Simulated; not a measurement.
# Se4Ge4Hf4Si, a composed functional: a self-consistent calculation at fixed positions

Program: an electronic-structure code (development build), plane waves with its own PAW datasets. The cell is a crystal's, with a point defect. It was generated, and needn't be a real material.

## Input

Lengths are in Å, energies in eV and positions fractional. Keys for the starting density, mixing and convergence are left out.

```yaml
crystal:
  lattice:
    - [7.601579, -0.004308, 0.002574]
    - [-0.002154, 3.806841, 0.00043]
    - [3.80365, -0.001198, 8.454077]
  atoms:
    - { symbol: Se, position: [0.200932, 0.477926, 0.60111] }
    - { symbol: Se, position: [0.696819, 0.491876, 0.613602] }
    - { symbol: Se, position: [0.069167, 0.991031, 0.385273] }
    - { symbol: Se, position: [0.556294, 0.050907, 0.399927] }
    - { symbol: Ge, position: [0.024475, 0.965415, 0.007491] }
    - { symbol: Ge, position: [0.512621, 0.03018, 0.997362] }
    - { symbol: Ge, position: [0.242759, 0.486373, 0.021419] }
    - { symbol: Ge, position: [0.746482, 0.566959, 0.98952] }
    - { symbol: Hf, position: [0.38034, 0.52795, 0.260074] }
    - { symbol: Hf, position: [0.889893, 0.531486, 0.246922] }
    - { symbol: Hf, position: [0.364914, 0.959807, 0.73783] }
    - { symbol: Hf, position: [0.898636, 0.022387, 0.734776] }
    - { symbol: Si, position: [0.017725, 0.466701, 0.834504] }
kpoints:
  mp_grid: { grid: [3, 5, 2], shift: [0.0, 0.5, 0.5] }
magnetization:
  spin_polarized: false
scf:
  occupations: { method: fermi_dirac, width: 0.1026 }
  lower_state_search: "off"
hamiltonian:
  pseudopotentials: { kind: paw }
  xc: { exchange: r2scan, correlation: pbe }
basis:
  ecutwfc: 500
```

## Result

- Free energy: -102686.4872 eV per cell, -7898.9606 eV per atom (its zero depends on the PAW datasets)
- Energy extrapolated to zero smearing: -102686.3938 eV per cell
- Valence electrons: 228
- k-points at the start of the run: 15
- Spin: not polarised

Electrons near each atom are the smooth valence density's integral over a sphere (radii in Å: Se 1.40, Ge 1.40, Hf 1.40, Si 1.40). The spheres may overlap, only waves up to 11 Å⁻¹ are summed, and the values aren't ionic charges.

| Atom | Electrons |
|---|---|
| Se 1 | 15.56 |
| Se 2 | 15.11 |
| Se 3 | 15.18 |
| Se 4 | 15.14 |
| Ge 5 | 13.44 |
| Ge 6 | 13.12 |
| Ge 7 | 13.25 |
| Ge 8 | 13.58 |
| Hf 9 | 23.75 |
| Hf 10 | 23.86 |
| Hf 11 | 23.77 |
| Hf 12 | 24.20 |
| Si 13 | 4.96 |

Long-wave Fourier components of the smooth valence density, as its integral over the cell times exp(-iG·r), in electrons:

| h k l | d, Å | Re | Im |
|---|---|---|---|
| 0 0 1 | 8.453 | 2.06 | 1.51 |
| 1 0 1 | 6.935 | 2.12 | 4.53 |
| 1 0 0 | 6.931 | 6.84 | -7.16 |
| 1 0 2 | 4.528 | -7.31 | -0.21 |
| 1 0 -1 | 4.526 | 4.84 | -0.92 |
| 0 0 2 | 4.226 | -26.8 | -5.59 |
| 0 1 0 | 3.807 | -1.83 | 7.41 |
| 2 0 1 | 3.801 | 0.94 | -8.53 |
| 0 1 1 | 3.471 | 2.45 | 51.4 |
| 0 1 -1 | 3.471 | -6.83 | -36.3 |
| 2 0 2 | 3.467 | -2.26 | -50.0 |
| 2 0 0 | 3.466 | 6.72 | 36.6 |
| 1 -1 1 | 3.338 | -0.46 | -4.37 |
| 1 -1 0 | 3.338 | 0.01 | -5.20 |

This state isn't known to be the ground state.
